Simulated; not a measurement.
# NaScBe2, r2SCAN: a self-consistent calculation at fixed positions

Program: an electronic-structure code (development build), plane waves with its own PAW datasets. The cell is a known structure type with other elements put in, at an estimated volume. It was generated, and needn't be a real material.

## Input

Lengths are in Å, energies in eV and positions fractional. Keys for the starting density, mixing and convergence are left out.

```yaml
crystal:
  lattice:
    - [3.408966, 0.0, 0.0]
    - [-1.704483, 2.952252, 0.0]
    - [-1.704483, 0.984084, 6.065411]
  atoms:
    - { symbol: Na, position: [0.0, 0.0, 0.0] }
    - { symbol: Sc, position: [0.5, 0.5, 0.5] }
    - { symbol: Be, position: [0.2401, 0.7599, 0.7203] }
    - { symbol: Be, position: [0.7599, 0.2401, 0.2797] }
kpoints:
  mp_grid: { grid: [6, 6, 3], shift: [0.0, 0.0, 0.5] }
magnetization:
  spin_polarized: false
scf:
  occupations: { method: fermi_dirac }
  lower_state_search: "off"
hamiltonian:
  pseudopotentials: { kind: paw }
  xc: r2scan
basis:
  ecutwfc: 500
```

## Result

- Free energy: -3811.4112 eV per cell, -952.8528 eV per atom (its zero depends on the PAW datasets)
- Energy extrapolated to zero smearing: -3811.3785 eV per cell
- Valence electrons: 24
- k-points at the start of the run: 34
- Spin: not polarised

Electrons near each atom are the smooth valence density's integral over a sphere (radii in Å: Na 1.40, Sc 1.40, Be 1.31). The spheres may overlap, only waves up to 11 Å⁻¹ are summed, and the values aren't ionic charges.

| Atom | Electrons |
|---|---|
| Na 1 | 8.56 |
| Sc 2 | 9.87 |
| Be 3 | 1.78 |
| Be 4 | 1.78 |

Long-wave Fourier components of the smooth valence density, as its integral over the cell times exp(-iG·r), in electrons:

| h k l | d, Å | Re | Im |
|---|---|---|---|
| 0 0 1 | 6.065 | -1.83 | 0.00 |
| 0 0 2 | 3.033 | 12.2 | 0.00 |
| 0 1 0 | 2.914 | 0.58 | 0.00 |
| 1 0 0 | 2.914 | 0.58 | 0.00 |
| 1 -1 -1 | 2.914 | 0.58 | 0.00 |
| 0 1 1 | 2.808 | 11.6 | 0.00 |
| 1 0 -1 | 2.808 | 11.6 | 0.00 |
| 1 -1 0 | 2.808 | 11.6 | 0.00 |
| 0 1 -1 | 2.476 | 11.7 | 0.00 |
| 1 0 1 | 2.476 | 11.7 | 0.00 |
| 1 -1 -2 | 2.476 | 11.7 | 0.00 |
| 0 1 2 | 2.293 | 1.18 | 0.00 |
| 1 0 -2 | 2.293 | 1.18 | 0.00 |
| 1 -1 1 | 2.293 | 1.18 | 0.00 |

This state isn't known to be the ground state.
